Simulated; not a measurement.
# KHo2NiO5, a composed functional: a self-consistent calculation at fixed positions

Program: an electronic-structure code (development build), plane waves with its own PAW datasets. The cell is a known structure type with other elements put in, then strained and with its atoms displaced. It was generated, and needn't be a real material.

## Input

Lengths are in Å, energies in eV and positions fractional. Keys for the starting density, mixing and convergence are left out.

```yaml
crystal:
  lattice:
    - [-0.045322, 5.806942, 0.032442]
    - [3.805161, -0.02963, -0.005764]
    - [1.888605, 2.856696, -5.72509]
  atoms:
    - { symbol: K, position: [0.020058, 0.002626, 0.005139] }
    - { symbol: Ho, position: [0.674693, 0.269221, 0.592181] }
    - { symbol: Ho, position: [0.293163, 0.811157, 0.434357] }
    - { symbol: Ni, position: [0.476558, 0.488304, 0.007309] }
    - { symbol: O, position: [0.063663, 0.366713, 0.303977] }
    - { symbol: O, position: [0.614328, 0.366002, 0.295533] }
    - { symbol: O, position: [0.900212, 0.681281, 0.693234] }
    - { symbol: O, position: [0.418611, 0.644912, 0.719727] }
    - { symbol: O, position: [0.505061, 0.00374, 0.986059] }
kpoints:
  mp_grid: { grid: [4, 5, 3], shift: [0.5, 0.5, 0.0] }
magnetization:
  spin_polarized: false
scf:
  occupations: { method: fermi_dirac, width: 0.0125 }
  lower_state_search: standard
hamiltonian:
  pseudopotentials: { kind: paw }
  xc: { exchange: r2scan, correlation: pbesol }
total_charge: 1
basis:
  ecutwfc: 500
```

## Result

- Free energy: -32940.1246 eV per cell, -3660.0138 eV per atom (its zero depends on the PAW datasets)
- Energy extrapolated to zero smearing: -32940.1144 eV per cell
- Valence electrons: 98
- k-points at the start of the run: 30
- Spin: not polarised

Electrons near each atom are the smooth valence density's integral over a sphere (radii in Å: K 1.40, Ho 1.40, Ni 1.38, O 0.95). The spheres may overlap, only waves up to 11 Å⁻¹ are summed, and the values aren't ionic charges.

| Atom | Electrons |
|---|---|
| K 1 | 7.86 |
| Ho 2 | 18.98 |
| Ho 3 | 18.74 |
| Ni 4 | 17.61 |
| O 5 | 5.53 |
| O 6 | 5.60 |
| O 7 | 5.57 |
| O 8 | 5.70 |
| O 9 | 5.68 |

Long-wave Fourier components of the smooth valence density, as its integral over the cell times exp(-iG·r), in electrons:

| h k l | d, Å | Re | Im |
|---|---|---|---|
| 0 0 1 | 5.738 | -8.62 | 2.22 |
| 1 0 0 | 5.204 | -26.2 | -2.24 |
| 1 0 1 | 5.158 | -18.8 | -5.43 |
| 0 1 1 | 3.615 | -5.36 | -2.58 |
| 0 1 0 | 3.608 | -11.6 | -1.20 |
| 1 0 -1 | 3.211 | 6.37 | 1.67 |
| 1 -1 0 | 3.205 | -11.1 | -9.17 |
| 1 0 2 | 3.178 | 4.07 | -4.79 |
| 1 1 1 | 3.160 | -14.0 | 7.79 |
| 2 0 1 | 2.903 | 30.1 | 5.21 |
| 0 0 2 | 2.869 | 21.8 | -2.47 |
| 1 -1 -1 | 2.809 | 31.1 | 7.48 |
| 1 -1 1 | 2.788 | 36.6 | 9.12 |
| 1 1 0 | 2.772 | 35.6 | -1.73 |

This state isn't known to be the ground state.
